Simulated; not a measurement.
# CeIn2S2, PBE: a self-consistent calculation at fixed positions

Program: an electronic-structure code (development build), plane waves with its own PAW datasets. The cell is disordered. It was generated, and needn't be a real material.

## Input

Lengths are in Å, energies in eV and positions fractional. Keys for the starting density, mixing and convergence are left out.

```yaml
crystal:
  lattice:
    - [3.906071, -0.449115, -0.432781]
    - [0.039786, 5.382666, 0.17681]
    - [-0.116818, 0.849805, 5.8678]
  atoms:
    - { symbol: Ce, position: [0.882884, 0.699102, 0.975148], spin: 1.0 }
    - { symbol: In, position: [0.342374, 0.259844, 0.762868] }
    - { symbol: In, position: [0.218258, 0.174303, 0.243141] }
    - { symbol: S, position: [0.426427, 0.719195, 0.429632] }
    - { symbol: S, position: [0.795131, 0.378491, 0.457692] }
kpoints:
  mp_grid: { grid: [5, 4, 3], shift: [0.0, 0.5, 0.5] }
magnetization:
  spin_polarized: true
scf:
  occupations: { method: fermi_dirac }
hamiltonian:
  pseudopotentials: { kind: paw }
  xc: pbe
basis:
  ecutwfc: 420
```

## Result

- Free energy: -19576.3454 eV per cell, -3915.2691 eV per atom (its zero depends on the PAW datasets)
- Energy extrapolated to zero smearing: -19576.2057 eV per cell
- Valence electrons: 50
- k-points at the start of the run: 30
- Spin: collinear
- Total spin moment of the cell: about 1.2 μB

Electrons near each atom are the smooth valence density's integral over a sphere (radii in Å: Ce 1.40, In 1.40, S 1.32). The spheres may overlap, only waves up to 11 Å⁻¹ are summed, and the values aren't ionic charges. The spin moments are the program's own, from other spheres that don't overlap.

| Atom | Electrons | Spin moment, μB |
|---|---|---|
| Ce 1 | 9.27 | 1.03 |
| In 2 | 11.50 | 0.01 |
| In 3 | 11.50 | 0.00 |
| S 4 | 5.24 | -0.01 |
| S 5 | 5.36 | -0.01 |

Long-wave Fourier components of the smooth valence density, as its integral over the cell times exp(-iG·r), in electrons:

| h k l | d, Å | Re | Im |
|---|---|---|---|
| 0 0 1 | 5.790 | 1.16 | -2.02 |
| 0 1 0 | 5.282 | -2.63 | -10.6 |
| 0 1 1 | 4.262 | 2.35 | 0.32 |
| 1 0 0 | 3.900 | -0.68 | -10.4 |
| 0 1 -1 | 3.621 | 0.22 | 7.56 |
| 1 0 -1 | 3.444 | 7.09 | 5.76 |
| 1 -1 0 | 3.276 | 13.5 | -9.55 |
| 1 -1 -1 | 3.145 | 2.69 | -6.54 |
| 1 0 1 | 3.059 | 3.21 | -3.69 |
| 1 1 0 | 3.015 | -13.1 | -2.37 |
| 0 0 2 | 2.895 | -6.55 | 5.06 |
| 0 1 2 | 2.733 | -6.95 | 14.6 |
| 1 1 -1 | 2.680 | 3.79 | 6.59 |
| 1 1 1 | 2.668 | -15.5 | 3.74 |

This state isn't known to be the ground state. An open f shell has many self-consistent states, and a run often ends in a higher one.
